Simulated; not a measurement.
# Sm3As3, a composed functional: a self-consistent calculation at fixed positions

Program: an electronic-structure code (development build), plane waves with its own PAW datasets. The cell is a slab in vacuum. It was generated, and needn't be a real material.

## Input

Lengths are in Å, energies in eV and positions fractional. Keys for the starting density, mixing and convergence are left out.

```yaml
crystal:
  lattice:
    - [4.27726, 0.0, 0.0]
    - [-2.148287, -7.089174, 0.0]
    - [0.0, 0.0, 18.292972]
  atoms:
    - { symbol: Sm, position: [0.067099, 0.884729, 0.026936] }
    - { symbol: Sm, position: [0.356267, 0.425762, 0.130567] }
    - { symbol: Sm, position: [0.618588, 0.947023, 0.224359] }
    - { symbol: As, position: [0.700586, 0.157008, 0.064791] }
    - { symbol: As, position: [0.976862, 0.700136, 0.169101] }
    - { symbol: As, position: [0.256034, 0.24452, 0.282439] }
kpoints:
  mp_grid: { grid: [5, 3, 1], shift: [0.5, 0.5, 0.0] }
magnetization:
  spin_polarized: false
scf:
  occupations: { method: fermi_dirac }
  lower_state_search: "off"
hamiltonian:
  pseudopotentials: { kind: paw }
  xc:
    exchange: { pbe: { weight: 1.0, kappa: 0.619, mu: 0.1586 } }
    correlation: { pbe: { weight: 1.0, beta: 0.0404 } }
basis:
  ecutwfc: 420
```

## Result

- Free energy: -39046.4111 eV per cell, -6507.7352 eV per atom (its zero depends on the PAW datasets)
- Energy extrapolated to zero smearing: -39045.1224 eV per cell
- Valence electrons: 93
- k-points at the start of the run: 8
- Spin: not polarised

Electrons near each atom are the smooth valence density's integral over a sphere (radii in Å: Sm 1.40, As 1.40). The spheres may overlap, only waves up to 11 Å⁻¹ are summed, and the values aren't ionic charges.

| Atom | Electrons |
|---|---|
| Sm 1 | 13.67 |
| Sm 2 | 13.62 |
| Sm 3 | 13.60 |
| As 4 | 14.03 |
| As 5 | 14.14 |
| As 6 | 13.76 |

Long-wave Fourier components of the smooth valence density, as its integral over the cell times exp(-iG·r), in electrons:

| h k l | d, Å | Re | Im |
|---|---|---|---|
| 0 0 1 | 18.293 | 46.4 | -63.0 |
| 0 0 2 | 9.146 | -11.9 | -41.3 |
| 0 1 0 | 7.089 | 15.0 | -5.12 |
| 0 1 1 | 6.610 | 3.56 | -1.37 |
| 0 1 -1 | 6.610 | 13.9 | 9.20 |
| 0 0 3 | 6.098 | -6.16 | -4.35 |
| 0 1 2 | 5.603 | 11.8 | 4.85 |
| 0 1 -2 | 5.603 | -1.35 | -0.29 |
| 0 1 3 | 4.623 | 14.4 | -8.02 |
| 0 1 -3 | 4.623 | 20.1 | -19.5 |
| 0 0 4 | 4.573 | 9.12 | -9.01 |
| 1 -1 0 | 4.096 | 7.64 | -5.26 |
| 1 0 0 | 4.093 | 3.00 | -4.43 |
| 1 -1 1 | 3.998 | -2.47 | -15.8 |

This state isn't known to be the ground state.
